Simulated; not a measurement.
# Pt4Ho2, revPBE: a self-consistent calculation at fixed positions

Program: an electronic-structure code (development build), plane waves with its own PAW datasets. The cell is a known structure type with other elements put in, then strained and with its atoms displaced. It was generated, and needn't be a real material.

## Input

Lengths are in Å, energies in eV and positions fractional. Keys for the starting density, mixing and convergence are left out.

```yaml
crystal:
  lattice:
    - [0.00077, 3.84658, 3.842062]
    - [4.000579, -0.063516, 3.906348]
    - [3.946748, 3.857035, -0.009685]
  atoms:
    - { symbol: Pt, position: [0.614273, 0.641345, 0.629033] }
    - { symbol: Pt, position: [0.113315, 0.651805, 0.626275] }
    - { symbol: Pt, position: [0.649364, 0.643438, 0.129203] }
    - { symbol: Pt, position: [0.606052, 0.142575, 0.675818] }
    - { symbol: Ho, position: [0.973093, 0.036821, 0.971423] }
    - { symbol: Ho, position: [0.259104, 0.23002, 0.303942] }
kpoints:
  mp_grid: { grid: [4, 4, 4], shift: [0.5, 0.0, 0.5] }
magnetization:
  spin_polarized: false
scf:
  occupations: { method: methfessel_paxton, width: 0.1788 }
  lower_state_search: "off"
hamiltonian:
  pseudopotentials: { kind: paw }
  xc: revpbe
basis:
  ecutwfc: 420
```

## Result

- Free energy: -72786.2916 eV per cell, -12131.0486 eV per atom (its zero depends on the PAW datasets)
- Energy extrapolated to zero smearing: -72786.2230 eV per cell
- Valence electrons: 114
- k-points at the start of the run: 32
- Spin: not polarised

Electrons near each atom are the smooth valence density's integral over a sphere (radii in Å: Pt 1.40, Ho 1.40). The spheres may overlap, only waves up to 11 Å⁻¹ are summed, and the values aren't ionic charges.

| Atom | Electrons |
|---|---|
| Pt 1 | 17.02 |
| Pt 2 | 17.00 |
| Pt 3 | 17.00 |
| Pt 4 | 17.02 |
| Ho 5 | 18.99 |
| Ho 6 | 18.96 |

Long-wave Fourier components of the smooth valence density, as its integral over the cell times exp(-iG·r), in electrons:

| h k l | d, Å | Re | Im |
|---|---|---|---|
| 0 1 0 | 4.586 | 1.29 | 2.27 |
| 0 0 1 | 4.504 | -5.48 | 10.1 |
| 1 1 1 | 4.487 | -4.47 | 5.41 |
| 1 0 0 | 4.486 | -3.96 | 6.42 |
| 0 1 1 | 3.973 | 3.77 | 1.53 |
| 1 0 1 | 3.883 | -0.31 | 11.5 |
| 1 1 0 | 3.878 | -2.83 | -1.64 |
| 1 -1 0 | 2.796 | 24.9 | -0.71 |
| 1 2 1 | 2.794 | 25.3 | -4.26 |
| 0 1 -1 | 2.770 | 23.2 | -2.95 |
| 1 1 2 | 2.759 | 21.1 | -6.50 |
| 1 0 -1 | 2.756 | 24.1 | 9.02 |
| 2 1 1 | 2.718 | 22.8 | -6.40 |
| 0 2 1 | 2.408 | 27.8 | 14.1 |

This state isn't known to be the ground state.
